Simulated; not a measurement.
# Cr4Nb2C4, a composed functional +U: a self-consistent calculation at fixed positions

Program: an electronic-structure code (development build), plane waves with its own PAW datasets. The cell is a known structure type with other elements put in, then strained and with its atoms displaced. It was generated, and needn't be a real material.

## Input

Lengths are in Å, energies in eV and positions fractional. Keys for the starting density, mixing and convergence are left out.

```yaml
crystal:
  lattice:
    - [2.885988, 0.04967, -0.043376]
    - [1.362206, -4.713216, -0.038613]
    - [0.106374, -0.025519, -7.261021]
  atoms:
    - { symbol: Cr, position: [0.132821, 0.724099, 0.919924] }
    - { symbol: Cr, position: [0.880738, 0.26992, 0.427897] }
    - { symbol: Cr, position: [0.867416, 0.289912, 0.060309] }
    - { symbol: Cr, position: [0.129584, 0.710927, 0.562334] }
    - { symbol: Nb, position: [0.411121, 0.187659, 0.747874] }
    - { symbol: Nb, position: [0.588379, 0.821879, 0.260022] }
    - { symbol: C, position: [0.745346, 0.477164, 0.750157] }
    - { symbol: C, position: [0.236998, 0.497077, 0.24858] }
    - { symbol: C, position: [0.502535, 0.982457, 0.989202] }
    - { symbol: C, position: [0.488431, 0.005304, 0.505934] }
kpoints:
  mp_grid: { grid: [6, 4, 3], shift: [0.5, 0.0, 0.5] }
magnetization:
  spin_polarized: false
scf:
  occupations: { method: fermi_dirac }
  lower_state_search: "off"
hamiltonian:
  pseudopotentials: { kind: paw }
  xc: { exchange: rpw86, correlation: lda }
  hubbard:
    projectors: all-electron-ortho-atomic
    sites: [{ species: Nb, l: d, u_eff: 1.29 }]
basis:
  ecutwfc: 420
```

## Result

- Free energy: -24011.1687 eV per cell, -2401.1169 eV per atom (its zero depends on the PAW datasets)
- Energy extrapolated to zero smearing: -24011.0467 eV per cell
- Valence electrons: 98
- k-points at the start of the run: 36
- Spin: not polarised

Electrons near each atom are the smooth valence density's integral over a sphere (radii in Å: Cr 1.40, Nb 1.40, C 1.06). The spheres may overlap, only waves up to 11 Å⁻¹ are summed, and the values aren't ionic charges.

| Atom | Electrons |
|---|---|
| Cr 1 | 14.14 |
| Cr 2 | 14.16 |
| Cr 3 | 13.91 |
| Cr 4 | 14.04 |
| Nb 5 | 12.55 |
| Nb 6 | 12.15 |
| C 7 | 4.15 |
| C 8 | 3.99 |
| C 9 | 4.32 |
| C 10 | 4.45 |

Eigenvalues of the Hubbard occupation matrices (for one spin):

- Nb 5 4d: 0.35 0.38 0.43 0.45 0.49
- Nb 6 4d: 0.35 0.40 0.42 0.45 0.46

Long-wave Fourier components of the smooth valence density, as its integral over the cell times exp(-iG·r), in electrons:

| h k l | d, Å | Re | Im |
|---|---|---|---|
| 0 0 1 | 7.258 | -1.09 | 1.14 |
| 0 1 0 | 4.736 | -1.05 | -0.58 |
| 0 1 1 | 3.981 | -2.33 | -0.81 |
| 0 1 -1 | 3.952 | 0.88 | -0.02 |
| 0 0 2 | 3.629 | 10.9 | 3.48 |
| 0 1 2 | 2.892 | -2.06 | 1.35 |
| 0 1 -2 | 2.870 | 0.48 | -1.58 |
| 1 0 0 | 2.786 | 9.74 | -0.59 |
| 1 1 0 | 2.733 | 5.84 | -0.18 |
| 1 0 1 | 2.624 | 12.1 | 0.49 |
| 1 1 1 | 2.584 | -13.3 | -0.24 |
| 1 0 -1 | 2.578 | -12.5 | 1.20 |
| 1 1 -1 | 2.532 | 14.3 | -1.96 |
| 0 0 3 | 2.420 | 0.19 | 0.73 |

This state isn't known to be the ground state.
